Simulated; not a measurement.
# SrB6, PBE: a self-consistent calculation at fixed positions

Program: an electronic-structure code (development build), plane waves with its own PAW datasets. The cell is a known structure type with other elements put in, at an estimated volume, with no exact symmetry. It was generated, and needn't be a real material.

## Input

Lengths are in Å, energies in eV and positions fractional. Keys for the starting density, mixing and convergence are left out.

```yaml
crystal:
  lattice:
    - [3.9899616, 0.13850194, -0.02080404]
    - [0.13850194, 4.13458749, -0.06230128]
    - [-0.02080404, -0.06230128, 4.177661]
  atoms:
    - { symbol: Sr, position: [0.020056, 0.97412, 0.966032] }
    - { symbol: B, position: [0.490347, 0.483842, 0.265839] }
    - { symbol: B, position: [0.533022, 0.440801, 0.812909] }
    - { symbol: B, position: [0.180409, 0.459257, 0.502747] }
    - { symbol: B, position: [0.79725, 0.512364, 0.469886] }
    - { symbol: B, position: [0.502099, 0.205375, 0.452276] }
    - { symbol: B, position: [0.494172, 0.754212, 0.542534] }
kpoints:
  mp_grid: { grid: [5, 4, 4], shift: [0.0, 0.5, 0.5] }
magnetization:
  spin_polarized: false
scf:
  occupations: { method: fermi_dirac }
  lower_state_search: "off"
hamiltonian:
  pseudopotentials: { kind: paw }
  xc: pbe
basis:
  ecutwfc: 420
```

## Result

- Free energy: -4478.5788 eV per cell, -639.7970 eV per atom (its zero depends on the PAW datasets)
- Energy extrapolated to zero smearing: -4478.5765 eV per cell
- Valence electrons: 28
- k-points at the start of the run: 40
- Spin: not polarised

Electrons near each atom are the smooth valence density's integral over a sphere (radii in Å: Sr 1.40, B 1.15). The spheres may overlap, only waves up to 11 Å⁻¹ are summed, and the values aren't ionic charges.

| Atom | Electrons |
|---|---|
| Sr 1 | 8.13 |
| B 2 | 4.37 |
| B 3 | 3.26 |
| B 4 | 3.86 |
| B 5 | 4.11 |
| B 6 | 3.87 |
| B 7 | 3.76 |

Long-wave Fourier components of the smooth valence density, as its integral over the cell times exp(-iG·r), in electrons:

| h k l | d, Å | Re | Im |
|---|---|---|---|
| 0 0 1 | 4.176 | -1.30 | 0.76 |
| 0 1 0 | 4.126 | -1.15 | -0.21 |
| 1 0 0 | 3.983 | -0.45 | -0.44 |
| 0 1 -1 | 2.979 | 7.09 | -0.67 |
| 1 1 0 | 2.968 | 5.63 | 0.34 |
| 1 0 -1 | 2.895 | 5.53 | -1.59 |
| 0 1 1 | 2.893 | 5.67 | 2.05 |
| 1 0 1 | 2.870 | 5.59 | 0.66 |
| 1 -1 0 | 2.773 | 5.36 | -1.90 |
| 1 1 -1 | 2.451 | 4.66 | -0.32 |
| 1 1 1 | 2.388 | 5.13 | 1.05 |
| 1 -1 1 | 2.325 | 3.69 | -0.62 |
| 1 -1 -1 | 2.296 | 3.82 | -1.48 |
| 0 0 2 | 2.088 | 3.57 | 2.01 |

This state isn't known to be the ground state.
